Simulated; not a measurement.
# Ca2Pb4P4, r2SCAN: a self-consistent calculation at fixed positions

Program: an electronic-structure code (development build), plane waves with its own PAW datasets. The cell is a known structure type with other elements put in, at an estimated volume. It was generated, and needn't be a real material.

## Input

Lengths are in Å, energies in eV and positions fractional. Keys for the starting density, mixing and convergence are left out.

```yaml
crystal:
  lattice:
    - [2.086441, 3.613817, 0.0]
    - [-2.086441, 3.613817, 0.0]
    - [0.0, 0.0, 18.061046]
  atoms:
    - { symbol: Ca, position: [0.0, 0.0, 0.5] }
    - { symbol: Ca, position: [0.0, 0.0, 0.0] }
    - { symbol: Pb, position: [0.6667, 0.6666, 0.32934] }
    - { symbol: Pb, position: [0.3334, 0.3333, 0.82934] }
    - { symbol: Pb, position: [0.6667, 0.6666, 0.17066] }
    - { symbol: Pb, position: [0.3333, 0.3333, 0.67066] }
    - { symbol: P, position: [0.3333, 0.3334, 0.39679] }
    - { symbol: P, position: [0.6666, 0.6667, 0.89679] }
    - { symbol: P, position: [0.3333, 0.3334, 0.10321] }
    - { symbol: P, position: [0.6667, 0.6667, 0.60321] }
kpoints:
  mp_grid: { grid: [5, 5, 1], shift: [0.0, 0.0, 0.0] }
magnetization:
  spin_polarized: false
scf:
  occupations: { method: fermi_dirac }
  lower_state_search: "off"
hamiltonian:
  pseudopotentials: { kind: paw }
  xc: r2scan
basis:
  ecutwfc: 500
```

## Result

- Free energy: -54367.2729 eV per cell, -5436.7273 eV per atom (its zero depends on the PAW datasets)
- Energy extrapolated to zero smearing: -54367.2229 eV per cell
- Valence electrons: 96
- k-points at the start of the run: 9
- Spin: not polarised

Electrons near each atom are the smooth valence density's integral over a sphere (radii in Å: Ca 1.40, Pb 1.40, P 1.39). The spheres may overlap, only waves up to 11 Å⁻¹ are summed, and the values aren't ionic charges.

| Atom | Electrons |
|---|---|
| Ca 1 | 8.38 |
| Ca 2 | 8.38 |
| Pb 3 | 12.12 |
| Pb 4 | 12.12 |
| Pb 5 | 12.12 |
| Pb 6 | 12.12 |
| P 7 | 4.51 |
| P 8 | 4.51 |
| P 9 | 4.51 |
| P 10 | 4.51 |

Long-wave Fourier components of the smooth valence density, as its integral over the cell times exp(-iG·r), in electrons:

| h k l | d, Å | Re | Im |
|---|---|---|---|
| 0 0 2 | 9.030 | -4.72 | 0.00 |
| 0 0 4 | 4.515 | -13.4 | 0.00 |
| 0 1 0 | 3.614 | -10.2 | 0.00 |
| 1 1 0 | 3.614 | -10.2 | 0.00 |
| 1 0 0 | 3.614 | -10.2 | 0.00 |
| 0 1 1 | 3.544 | 21.4 | 0.01 |
| 0 1 -1 | 3.544 | -21.4 | -0.01 |
| 1 0 1 | 3.544 | 21.4 | 0.00 |
| 1 0 -1 | 3.544 | -21.4 | 0.01 |
| 1 1 1 | 3.544 | -21.4 | 0.00 |
| 1 1 -1 | 3.544 | 21.4 | 0.01 |
| 0 1 2 | 3.355 | 20.1 | 0.00 |
| 0 1 -2 | 3.355 | 20.1 | 0.00 |
| 1 0 2 | 3.355 | 20.1 | -0.01 |

This state isn't known to be the ground state.
